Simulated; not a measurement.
# N3COH5, a composed functional: a self-consistent calculation at fixed positions

Program: an electronic-structure code (development build), plane waves with its own PAW datasets. The system is an isolated atom, molecule or cluster in a periodic box.

## Input

Lengths are in Å, energies in eV and positions fractional. Keys for the starting density, mixing and convergence are left out.

```yaml
crystal:
  lattice:
    - [13.010957, 0.0, 0.0]
    - [0.0, 13.766842, 0.0]
    - [0.0, 0.0, 13.927178]
  atoms:
    - { symbol: "N", position: [0.516610738, 0.578463325, 0.413158743] }
    - { symbol: "N", position: [0.501292773, 0.479624476, 0.412501563] }
    - { symbol: C, position: [0.494181174, 0.446546924, 0.511753806] }
    - { symbol: "N", position: [0.52303638, 0.532174181, 0.565027921] }
    - { symbol: O, position: [0.560852167, 0.596671752, 0.500659551] }
    - { symbol: H, position: [0.445855772, 0.608537606, 0.418837182] }
    - { symbol: H, position: [0.566463359, 0.44849627, 0.3869557] }
    - { symbol: H, position: [0.414204803, 0.422986724, 0.528099612] }
    - { symbol: H, position: [0.552992947, 0.391462394, 0.524811423] }
    - { symbol: H, position: [0.585795197, 0.51624225, 0.6130443] }
kpoints:
  mp_grid: { grid: [1, 1, 1], shift: [0.0, 0.0, 0.0] }
magnetization:
  spin_polarized: false
scf:
  occupations: { method: methfessel_paxton, width: 0.0201 }
  lower_state_search: "off"
hamiltonian:
  pseudopotentials: { kind: paw }
  xc:
    exchange: { pbe: { weight: 1.0, kappa: 0.875, mu: 0.2152 } }
    correlation: lda
basis:
  ecutwfc: 420
```

## Result

- Free energy: -2080.3240 eV per cell, -208.0324 eV per atom (its zero depends on the PAW datasets)
- Energy extrapolated to zero smearing: -2080.3240 eV per cell
- Valence electrons: 30
- k-points at the start of the run: 1
- Spin: not polarised

Electrons near each atom are the smooth valence density's integral over a sphere (radii in Å: N 1.02, C 1.06, O 0.95, H 0.66). The spheres may overlap, only waves up to 11 Å⁻¹ are summed, and the values aren't ionic charges.

| Atom | Electrons |
|---|---|
| N 1 | 5.74 |
| N 2 | 5.66 |
| C 3 | 4.85 |
| N 4 | 5.64 |
| O 5 | 6.09 |
| H 6 | 1.00 |
| H 7 | 0.99 |
| H 8 | 0.87 |
| H 9 | 0.90 |
| H 10 | 0.87 |

Long-wave Fourier components of the smooth valence density, as its integral over the cell times exp(-iG·r), in electrons:

| h k l | d, Å | Re | Im |
|---|---|---|---|
| 0 0 1 | 13.927 | -26.9 | -3.05 |
| 0 1 0 | 13.767 | -26.7 | 4.26 |
| 1 0 0 | 13.011 | -28.3 | 3.65 |
| 0 1 1 | 9.791 | 24.6 | -1.18 |
| 0 1 -1 | 9.791 | 23.2 | -6.49 |
| 1 0 1 | 9.508 | 25.2 | -0.32 |
| 1 0 -1 | 9.508 | 25.5 | -6.34 |
| 1 1 0 | 9.456 | 23.8 | -7.10 |
| 1 -1 0 | 9.456 | 26.8 | 0.84 |
| 1 1 1 | 7.823 | -21.7 | 3.68 |
| 1 1 -1 | 7.823 | -20.5 | 9.10 |
| 1 -1 1 | 7.823 | -23.3 | -3.27 |
| 1 -1 -1 | 7.823 | -24.9 | 1.82 |
| 0 0 2 | 6.964 | 18.9 | 4.43 |

This state isn't known to be the ground state.
